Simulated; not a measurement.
# Na4HgP2, PBE0: a self-consistent calculation at fixed positions

Program: an electronic-structure code (development build), plane waves with its own PAW datasets. The cell matches entry 7222946 of the Crystallography Open Database, at 1.033 times its volume per atom.

## Input

Lengths are in Å, energies in eV and positions fractional. Keys for the starting density, mixing and convergence are left out.

```yaml
crystal:
  lattice:
    - [5.06274, 0.0, 0.0]
    - [-2.53137, 4.384466, 0.0]
    - [0.0, -2.922974, 8.575046]
  atoms:
    - { symbol: Na, position: [0.2075, 0.415, 0.6225] }
    - { symbol: Na, position: [0.7925, 0.585, 0.3775] }
    - { symbol: Hg, position: [0.0, 0.0, 0.0] }
    - { symbol: P, position: [0.0933, 0.1866, 0.2799] }
    - { symbol: P, position: [0.9067, 0.8134, 0.7201] }
    - { symbol: Na, position: [0.4019, 0.8038, 0.2057] }
    - { symbol: Na, position: [0.5981, 0.1962, 0.7943] }
kpoints:
  mp_grid: { grid: [3, 3, 1], shift: [0, 0, 0] }
magnetization:
  spin_polarized: false
scf:
  occupations: { method: fermi_dirac }
hamiltonian:
  pseudopotentials: { kind: paw }
  xc: pbe0
total_charge: 1
basis:
  ecutwfc: 420
```

## Result

The hybrid ran on the mesh above. Its free energy and density were then corrected to a 4×4×2 mesh, by adding the change that a PBE run showed between the two meshes.

- Free energy: -21279.2676 eV per cell, -3039.8954 eV per atom (its zero depends on the PAW datasets)
- Valence electrons: 65
- k-points at the start of the run: 4
- Spin: not polarised

Electrons near each atom are the smooth valence density's integral over a sphere (radii in Å: Na 1.40, Hg 1.40, P 1.39). The spheres may overlap, only waves up to 11 Å⁻¹ are summed, and the values aren't ionic charges.

| Atom | Electrons |
|---|---|
| Na 1 | 8.21 |
| Na 2 | 8.21 |
| Hg 3 | 18.67 |
| P 4 | 4.31 |
| P 5 | 4.31 |
| Na 6 | 8.21 |
| Na 7 | 8.21 |

Long-wave Fourier components of the smooth valence density, as its integral over the cell times exp(-iG·r), in electrons:

| h k l | d, Å | Re | Im |
|---|---|---|---|
| 0 0 1 | 8.575 | 9.46 | 0.00 |
| 0 1 -1 | 4.322 | 12.7 | 0.00 |
| 1 0 0 | 4.322 | 12.7 | 0.00 |
| 1 -1 0 | 4.322 | 12.7 | 0.00 |
| 0 0 2 | 4.287 | -2.71 | 0.00 |
| 1 0 -1 | 4.150 | 9.89 | 0.00 |
| 1 -1 1 | 4.150 | 9.89 | 0.00 |
| 0 1 0 | 4.150 | 9.88 | 0.00 |
| 1 0 1 | 3.623 | 6.51 | 0.00 |
| 1 -1 -1 | 3.623 | 6.51 | 0.00 |
| 0 1 -2 | 3.623 | 6.54 | 0.00 |
| 1 0 -2 | 3.337 | 36.5 | 0.00 |
| 1 -1 2 | 3.337 | 36.5 | 0.00 |
| 0 1 1 | 3.337 | 36.6 | 0.00 |

This state isn't known to be the ground state.
